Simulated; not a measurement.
# Co2CuC6N6, a composed functional: a self-consistent calculation at fixed positions

Program: an electronic-structure code (development build), plane waves with its own PAW datasets. The cell is a known structure type with other elements put in, then strained and with its atoms displaced. It was generated, and needn't be a real material.

## Input

Lengths are in Å, energies in eV and positions fractional. Keys for the starting density, mixing and convergence are left out.

```yaml
crystal:
  lattice:
    - [-0.038508, 5.126254, 5.165318]
    - [5.087176, 0.000227, 5.126583]
    - [5.062182, 5.062525, 0.025221]
  atoms:
    - { symbol: Co, position: [0.492179, 0.494028, 0.513309] }
    - { symbol: Co, position: [0.261196, 0.239946, 0.243147] }
    - { symbol: Cu, position: [0.9765, 0.015212, 0.004386] }
    - { symbol: C, position: [0.813833, 0.188125, 0.183416] }
    - { symbol: C, position: [0.832572, 0.178012, 0.796462] }
    - { symbol: C, position: [0.17828, 0.828482, 0.801285] }
    - { symbol: C, position: [0.18948, 0.787799, 0.182864] }
    - { symbol: C, position: [0.808513, 0.825479, 0.18491] }
    - { symbol: C, position: [0.189309, 0.189821, 0.806537] }
    - { symbol: "N", position: [0.680358, 0.309763, 0.307805] }
    - { symbol: "N", position: [0.70055, 0.293623, 0.679113] }
    - { symbol: "N", position: [0.302339, 0.703398, 0.697463] }
    - { symbol: "N", position: [0.278804, 0.701818, 0.317769] }
    - { symbol: "N", position: [0.693594, 0.671214, 0.31823] }
    - { symbol: "N", position: [0.303136, 0.307801, 0.697982] }
kpoints:
  mp_grid: { grid: [3, 3, 3], shift: [0.5, 0.0, 0.0] }
magnetization:
  spin_polarized: false
scf:
  occupations: { method: fermi_dirac }
  lower_state_search: "off"
hamiltonian:
  pseudopotentials: { kind: paw }
  xc:
    exchange: { pbe: { weight: 1.0, kappa: 1.118, mu: 0.2605 } }
    correlation: lyp
basis:
  ecutwfc: 420
```

## Result

- Free energy: -20774.6392 eV per cell, -1384.9759 eV per atom (its zero depends on the PAW datasets)
- Energy extrapolated to zero smearing: -20774.3123 eV per cell
- Valence electrons: 107
- k-points at the start of the run: 14
- Spin: not polarised

Electrons near each atom are the smooth valence density's integral over a sphere (radii in Å: Co 1.39, Cu 1.40, C 1.06, N 1.02). The spheres may overlap, only waves up to 11 Å⁻¹ are summed, and the values aren't ionic charges.

| Atom | Electrons |
|---|---|
| Co 1 | 17.31 |
| Co 2 | 15.65 |
| Cu 3 | 20.25 |
| C 4 | 4.36 |
| C 5 | 4.30 |
| C 6 | 4.55 |
| C 7 | 4.57 |
| C 8 | 3.92 |
| C 9 | 4.47 |
| N 10 | 5.11 |
| N 11 | 5.10 |
| N 12 | 5.30 |
| N 13 | 5.30 |
| N 14 | 4.87 |
| N 15 | 5.29 |

Long-wave Fourier components of the smooth valence density, as its integral over the cell times exp(-iG·r), in electrons:

| h k l | d, Å | Re | Im |
|---|---|---|---|
| 1 0 0 | 5.951 | 0.46 | -13.9 |
| 0 1 0 | 5.892 | 1.69 | -17.6 |
| 1 1 1 | 5.892 | 0.29 | 15.5 |
| 0 0 1 | 5.853 | -0.06 | -13.9 |
| 1 1 0 | 5.133 | 36.6 | 2.84 |
| 1 0 1 | 5.094 | 36.0 | 2.10 |
| 0 1 1 | 5.094 | 35.9 | -2.62 |
| 2 1 1 | 3.638 | 36.7 | 2.29 |
| 1 -1 0 | 3.624 | 35.5 | 1.48 |
| 1 0 -1 | 3.620 | 36.0 | 2.07 |
| 1 2 1 | 3.611 | 36.8 | 2.78 |
| 0 1 -1 | 3.593 | 36.6 | -0.42 |
| 1 1 2 | 3.580 | 36.7 | -1.45 |
| 2 1 0 | 3.107 | 4.84 | 14.1 |

This state isn't known to be the ground state.
